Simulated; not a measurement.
# B8Os6Sc2, PBE: a self-consistent calculation at fixed positions

Program: an electronic-structure code (development build), plane waves with its own PAW datasets. The cell is strained, with displaced atoms. It was generated, and needn't be a real material.

## Input

Lengths are in Å, energies in eV and positions fractional. Keys for the starting density, mixing and convergence are left out.

```yaml
crystal:
  lattice:
    - [2.948592, -0.050983, -0.026909]
    - [1.576227, -5.855402, -0.223773]
    - [0.089555, -0.35011, -9.693915]
  atoms:
    - { symbol: B, position: [0.70722, 0.725878, 0.754767] }
    - { symbol: B, position: [0.288682, 0.304563, 0.238833] }
    - { symbol: Os, position: [0.214306, 0.630598, 0.415481] }
    - { symbol: Os, position: [0.814449, 0.414823, 0.888897] }
    - { symbol: Os, position: [0.784091, 0.404719, 0.600483] }
    - { symbol: Os, position: [0.176922, 0.60058, 0.129443] }
    - { symbol: B, position: [0.353248, 0.236179, 0.747116] }
    - { symbol: B, position: [0.597308, 0.724205, 0.241479] }
    - { symbol: Sc, position: [0.506424, 0.037324, 0.00508] }
    - { symbol: Sc, position: [0.50598, 0.992393, 0.474962] }
    - { symbol: B, position: [0.136586, 0.669355, 0.890038] }
    - { symbol: B, position: [0.824176, 0.309578, 0.396668] }
    - { symbol: B, position: [0.845958, 0.290299, 0.115141] }
    - { symbol: B, position: [0.142248, 0.732103, 0.62438] }
    - { symbol: Os, position: [0.022526, 0.932657, 0.755141] }
    - { symbol: Os, position: [0.961312, 0.046194, 0.241778] }
kpoints:
  mp_grid: { grid: [6, 3, 2], shift: [0.5, 0.5, 0.5] }
magnetization:
  spin_polarized: false
scf:
  occupations: { method: fermi_dirac }
  lower_state_search: "off"
hamiltonian:
  pseudopotentials: { kind: paw }
  xc: pbe
basis:
  ecutwfc: 420
```

## Result

- Free energy: -73824.3692 eV per cell, -4614.0231 eV per atom (its zero depends on the PAW datasets)
- Energy extrapolated to zero smearing: -73824.3059 eV per cell
- Valence electrons: 142
- k-points at the start of the run: 18
- Spin: not polarised

Electrons near each atom are the smooth valence density's integral over a sphere (radii in Å: B 1.15, Os 1.40, Sc 1.40). The spheres may overlap, only waves up to 11 Å⁻¹ are summed, and the values aren't ionic charges.

| Atom | Electrons |
|---|---|
| B 1 | 4.19 |
| B 2 | 3.62 |
| Os 3 | 15.37 |
| Os 4 | 15.40 |
| Os 5 | 15.27 |
| Os 6 | 15.58 |
| B 7 | 3.10 |
| B 8 | 3.53 |
| Sc 9 | 9.98 |
| Sc 10 | 10.08 |
| B 11 | 3.64 |
| B 12 | 3.10 |
| B 13 | 3.77 |
| B 14 | 3.79 |
| Os 15 | 16.24 |
| Os 16 | 15.83 |

Long-wave Fourier components of the smooth valence density, as its integral over the cell times exp(-iG·r), in electrons:

| h k l | d, Å | Re | Im |
|---|---|---|---|
| 0 0 1 | 9.674 | -1.46 | -1.70 |
| 0 1 0 | 5.816 | -3.81 | 3.42 |
| 0 1 1 | 5.150 | 5.23 | -7.28 |
| 0 0 2 | 4.837 | -4.43 | -0.17 |
| 0 1 -1 | 4.834 | -3.43 | -1.79 |
| 0 1 2 | 3.857 | -15.1 | -0.33 |
| 0 1 -2 | 3.595 | -10.6 | -4.78 |
| 0 0 3 | 3.225 | -11.6 | -2.48 |
| 0 1 3 | 2.910 | 26.0 | -10.9 |
| 0 2 0 | 2.908 | 25.2 | -1.82 |
| 1 1 0 | 2.880 | 15.2 | 2.63 |
| 0 2 1 | 2.842 | -25.3 | -3.27 |
| 1 0 0 | 2.834 | 16.3 | 1.49 |
| 1 1 1 | 2.786 | 9.07 | 0.71 |

This state isn't known to be the ground state.
